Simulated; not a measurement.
# SnF4, a composed functional: a self-consistent calculation at fixed positions

Program: an electronic-structure code (development build), plane waves with its own PAW datasets. The cell is strained, with displaced atoms. It was generated, and needn't be a real material.

## Input

Lengths are in Å, energies in eV and positions fractional. Keys for the starting density, mixing and convergence are left out.

```yaml
crystal:
  lattice:
    - [0.002667, 4.130831, 0.020852]
    - [4.111909, 0.002667, -0.009227]
    - [2.066322, 2.046335, -4.026797]
  atoms:
    - { symbol: Sn, position: [0.985844, 0.996744, 0.001037] }
    - { symbol: F, position: [0.225288, 0.232792, 0.54049] }
    - { symbol: F, position: [0.763256, 0.758554, 0.465947] }
    - { symbol: F, position: [0.513141, 0.009928, 0.988873] }
    - { symbol: F, position: [0.001321, 0.512244, 0.996244] }
kpoints:
  mp_grid: { grid: [5, 5, 5], shift: [0.0, 0.5, 0.5] }
magnetization:
  spin_polarized: false
scf:
  occupations: { method: fermi_dirac, width: 0.0129 }
  lower_state_search: "off"
hamiltonian:
  pseudopotentials: { kind: paw }
  xc: { exchange: slater, correlation: pbe }
basis:
  ecutwfc: 420
```

## Result

- Free energy: -8961.0348 eV per cell, -1792.2070 eV per atom (its zero depends on the PAW datasets)
- Energy extrapolated to zero smearing: -8961.0348 eV per cell
- Valence electrons: 42
- k-points at the start of the run: 63
- Spin: not polarised

Electrons near each atom are the smooth valence density's integral over a sphere (radii in Å: Sn 1.40, F 0.96). The spheres may overlap, only waves up to 11 Å⁻¹ are summed, and the values aren't ionic charges.

| Atom | Electrons |
|---|---|
| Sn 1 | 12.97 |
| F 2 | 6.68 |
| F 3 | 6.67 |
| F 4 | 6.70 |
| F 5 | 6.70 |

Long-wave Fourier components of the smooth valence density, as its integral over the cell times exp(-iG·r), in electrons:

| h k l | d, Å | Re | Im |
|---|---|---|---|
| 0 0 1 | 4.032 | 9.85 | 0.75 |
| 1 0 0 | 3.692 | 10.6 | 1.32 |
| 0 1 1 | 3.670 | 11.0 | 0.51 |
| 1 0 1 | 3.662 | 10.5 | 0.95 |
| 0 1 0 | 3.657 | 10.1 | 0.31 |
| 1 1 1 | 2.916 | 7.77 | 2.01 |
| 1 -1 0 | 2.912 | 7.78 | 0.38 |
| 1 -1 -1 | 2.373 | -11.7 | 0.44 |
| 1 1 0 | 2.367 | -11.8 | 1.22 |
| 1 1 2 | 2.358 | -11.7 | 0.64 |
| 1 -1 1 | 2.349 | -11.8 | -0.15 |
| 1 0 -1 | 2.264 | 3.00 | 0.96 |
| 0 1 2 | 2.255 | 2.67 | 0.57 |
| 0 1 -1 | 2.245 | 3.25 | -0.10 |

This state isn't known to be the ground state.
